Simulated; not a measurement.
# Tb2P2, PBE +U: a self-consistent calculation at fixed positions

Program: an electronic-structure code (development build), plane waves with its own PAW datasets. The cell is a known structure type with other elements put in, at an estimated volume. It was generated, and needn't be a real material.

## Input

Lengths are in Å, energies in eV and positions fractional. Keys for the starting density, mixing and convergence are left out.

```yaml
crystal:
  lattice:
    - [5.68091793, 2.84045896, 2.84045896]
    - [2.84045896, 5.68091793, 2.84045896]
    - [2.84045896, 2.84045896, 5.68091793]
  atoms:
    - { symbol: Tb, position: [0.0, 0.0, 0.0], spin: 6.0 }
    - { symbol: Tb, position: [0.5, 0.5, 0.5], spin: 6.0 }
    - { symbol: P, position: [0.25, 0.25, 0.25] }
    - { symbol: P, position: [0.75, 0.75, 0.75] }
kpoints:
  mp_grid: { grid: [5, 5, 5], shift: [0.5, 0.5, 0.5] }
magnetization:
  spin_polarized: true
scf:
  occupations: { method: fermi_dirac, width: 0.0243 }
hamiltonian:
  pseudopotentials: { kind: paw }
  xc: pbe
  hubbard:
    projectors: all-electron-ortho-atomic
    sites: [{ species: Tb, l: f, u_eff: 4.59 }]
basis:
  ecutwfc: 420
```

## Result

- Free energy: -21404.6057 eV per cell, -5351.1514 eV per atom (its zero depends on the PAW datasets)
- Energy extrapolated to zero smearing: -21404.6048 eV per cell
- Valence electrons: 48
- k-points at the start of the run: 19
- Spin: collinear
- Total spin moment of the cell: about 12.1 μB

Electrons near each atom are the smooth valence density's integral over a sphere (radii in Å: Tb 1.40, P 1.39). The spheres may overlap, only waves up to 11 Å⁻¹ are summed, and the values aren't ionic charges. The spin moments are the program's own, from other spheres that don't overlap.

| Atom | Electrons | Spin moment, μB |
|---|---|---|
| Tb 1 | 16.69 | 6.00 |
| Tb 2 | 16.69 | 6.00 |
| P 3 | 4.64 | -0.07 |
| P 4 | 4.64 | -0.07 |

Long-wave Fourier components of the smooth valence density, as its integral over the cell times exp(-iG·r), in electrons:

| h k l | d, Å | Re | Im |
|---|---|---|---|
| 1 1 0 | 3.280 | 20.0 | 0.00 |
| 0 1 1 | 3.280 | 20.0 | 0.00 |
| 1 0 1 | 3.280 | 20.0 | 0.00 |
| 2 2 2 | 3.280 | 20.1 | 0.00 |
| 1 2 1 | 2.841 | 25.2 | 0.00 |
| 1 1 2 | 2.841 | 25.2 | 0.00 |
| 2 1 1 | 2.841 | 25.2 | 0.00 |
| 0 1 -1 | 2.009 | 15.9 | 0.00 |
| 1 0 -1 | 2.009 | 15.9 | 0.00 |
| 1 -1 0 | 2.009 | 15.9 | 0.00 |
| 3 3 2 | 2.009 | 15.9 | 0.00 |
| 3 2 3 | 2.009 | 15.9 | 0.00 |
| 2 3 3 | 2.009 | 15.9 | 0.00 |
| 0 0 2 | 1.713 | 12.2 | 0.00 |

This state isn't known to be the ground state. An open f shell has many self-consistent states, and a run often ends in a higher one.
